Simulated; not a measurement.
# CHf, PBE: a self-consistent calculation at fixed positions

Program: an electronic-structure code (development build), plane waves with its own PAW datasets. The cell is a known structure type with other elements put in, at an estimated volume. It was generated, and needn't be a real material.

## Input

Lengths are in Å, energies in eV and positions fractional. Keys for the starting density, mixing and convergence are left out.

```yaml
crystal:
  lattice:
    - [0.0, 2.505653, 2.505653]
    - [2.505653, 0.0, 2.505653]
    - [2.505653, 2.505653, 0.0]
  atoms:
    - { symbol: C, position: [0.0, 0.0, 0.0] }
    - { symbol: Hf, position: [0.5, 0.5, 0.5] }
kpoints:
  mp_grid: { grid: [6, 6, 6], shift: [0.0, 0.0, 0.0] }
magnetization:
  spin_polarized: false
scf:
  occupations: { method: fermi_dirac, width: 0.1326 }
  lower_state_search: "off"
hamiltonian:
  pseudopotentials: { kind: paw }
  xc: pbe
basis:
  ecutwfc: 420
```

## Result

- Free energy: -15973.3518 eV per cell, -7986.6759 eV per atom (its zero depends on the PAW datasets)
- Energy extrapolated to zero smearing: -15973.3413 eV per cell
- Valence electrons: 30
- k-points at the start of the run: 16
- Spin: not polarised

Electrons near each atom are the smooth valence density's integral over a sphere (radii in Å: C 1.06, Hf 1.40). The spheres may overlap, only waves up to 11 Å⁻¹ are summed, and the values aren't ionic charges.

| Atom | Electrons |
|---|---|
| C 1 | 3.61 |
| Hf 2 | 23.77 |

Long-wave Fourier components of the smooth valence density, as its integral over the cell times exp(-iG·r), in electrons:

| h k l | d, Å | Re | Im |
|---|---|---|---|
| 0 0 1 | 2.893 | -14.6 | 0.00 |
| 0 1 0 | 2.893 | -14.6 | 0.00 |
| 1 0 0 | 2.893 | -14.6 | 0.00 |
| 1 1 1 | 2.893 | -14.6 | 0.00 |
| 0 1 1 | 2.506 | 17.0 | 0.00 |
| 1 0 1 | 2.506 | 17.0 | 0.00 |
| 1 1 0 | 2.506 | 17.0 | 0.00 |
| 0 1 -1 | 1.772 | 11.1 | 0.00 |
| 1 0 -1 | 1.772 | 11.1 | 0.00 |
| 1 1 2 | 1.772 | 11.1 | 0.00 |
| 1 2 1 | 1.772 | 11.1 | 0.00 |
| 1 -1 0 | 1.772 | 11.1 | 0.00 |
| 2 1 1 | 1.772 | 11.1 | 0.00 |
| 0 1 2 | 1.511 | -7.59 | 0.00 |

This state isn't known to be the ground state.
